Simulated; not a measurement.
# SeC3H9, r2SCAN: a self-consistent calculation at fixed positions

Program: an electronic-structure code (development build), plane waves with its own PAW datasets. The system is an isolated atom, molecule or cluster in a periodic box.

## Input

Lengths are in Å, energies in eV and positions fractional. Keys for the starting density, mixing and convergence are left out.

```yaml
crystal:
  lattice:
    - [15.621939, 0.0, 0.0]
    - [0.0, 15.621939, 0.0]
    - [0.0, 0.0, 15.621939]
  atoms:
    - { symbol: Se, position: [0.5, 0.5, 0.5] }
    - { symbol: C, position: [0.622870462, 0.5, 0.5] }
    - { symbol: H, position: [0.645895773, 0.5, 0.565865012] }
    - { symbol: H, position: [0.645895773, 0.442959226, 0.467067494] }
    - { symbol: H, position: [0.645895773, 0.557040774, 0.467067494] }
    - { symbol: C, position: [0.438564769, 0.606408942, 0.5] }
    - { symbol: H, position: [0.427052114, 0.626349446, 0.565865012] }
    - { symbol: H, position: [0.476450873, 0.654869832, 0.467067494] }
    - { symbol: H, position: [0.377653354, 0.597829059, 0.467067494] }
    - { symbol: C, position: [0.438564769, 0.393591058, 0.5] }
    - { symbol: H, position: [0.427052114, 0.373650554, 0.565865012] }
    - { symbol: H, position: [0.377653354, 0.402170941, 0.467067494] }
    - { symbol: H, position: [0.476450873, 0.345130168, 0.467067494] }
kpoints:
  mp_grid: { grid: [1, 1, 1], shift: [0.0, 0.0, 0.0] }
magnetization:
  spin_polarized: true
scf:
  occupations: { method: gaussian, width: 0.0763 }
hamiltonian:
  pseudopotentials: { kind: paw }
  xc: r2scan
basis:
  ecutwfc: 500
```

## Result

- Free energy: -6374.4910 eV per cell, -490.3455 eV per atom (its zero depends on the PAW datasets)
- Energy extrapolated to zero smearing: -6374.4910 eV per cell
- Valence electrons: 37
- k-points at the start of the run: 1
- Spin: collinear
- Total spin moment of the cell: about -1.0 μB

Electrons near each atom are the smooth valence density's integral over a sphere (radii in Å: Se 1.40, C 1.06, H 0.66). The spheres may overlap, only waves up to 11 Å⁻¹ are summed, and the values aren't ionic charges. The spin moments are the program's own, from other spheres that don't overlap.

| Atom | Electrons | Spin moment, μB |
|---|---|---|
| Se 1 | 15.71 | -0.07 |
| C 2 | 4.48 | -0.07 |
| H 3 | 0.88 | 0.00 |
| H 4 | 0.87 | 0.00 |
| H 5 | 0.87 | 0.00 |
| C 6 | 4.48 | -0.07 |
| H 7 | 0.88 | 0.00 |
| H 8 | 0.87 | 0.00 |
| H 9 | 0.87 | 0.00 |
| C 10 | 4.48 | -0.07 |
| H 11 | 0.88 | 0.00 |
| H 12 | 0.87 | 0.00 |
| H 13 | 0.87 | 0.00 |

Long-wave Fourier components of the smooth valence density, as its integral over the cell times exp(-iG·r), in electrons:

| h k l | d, Å | Re | Im |
|---|---|---|---|
| 0 0 1 | 15.622 | -35.9 | -0.02 |
| 0 1 0 | 15.622 | -32.7 | 0.00 |
| 1 0 0 | 15.622 | -32.7 | -0.42 |
| 0 1 1 | 11.046 | 31.8 | -0.01 |
| 0 1 -1 | 11.046 | 31.8 | 0.01 |
| 1 0 1 | 11.046 | 31.9 | 0.39 |
| 1 0 -1 | 11.046 | 31.8 | 0.41 |
| 1 1 0 | 11.046 | 28.9 | -0.78 |
| 1 -1 0 | 11.046 | 28.9 | -0.78 |
| 1 1 1 | 9.019 | -28.2 | 0.78 |
| 1 1 -1 | 9.019 | -28.2 | 0.71 |
| 1 -1 1 | 9.019 | -28.2 | 0.78 |
| 1 -1 -1 | 9.019 | -28.2 | 0.71 |
| 0 0 2 | 7.811 | 33.0 | 0.15 |

This state isn't known to be the ground state.
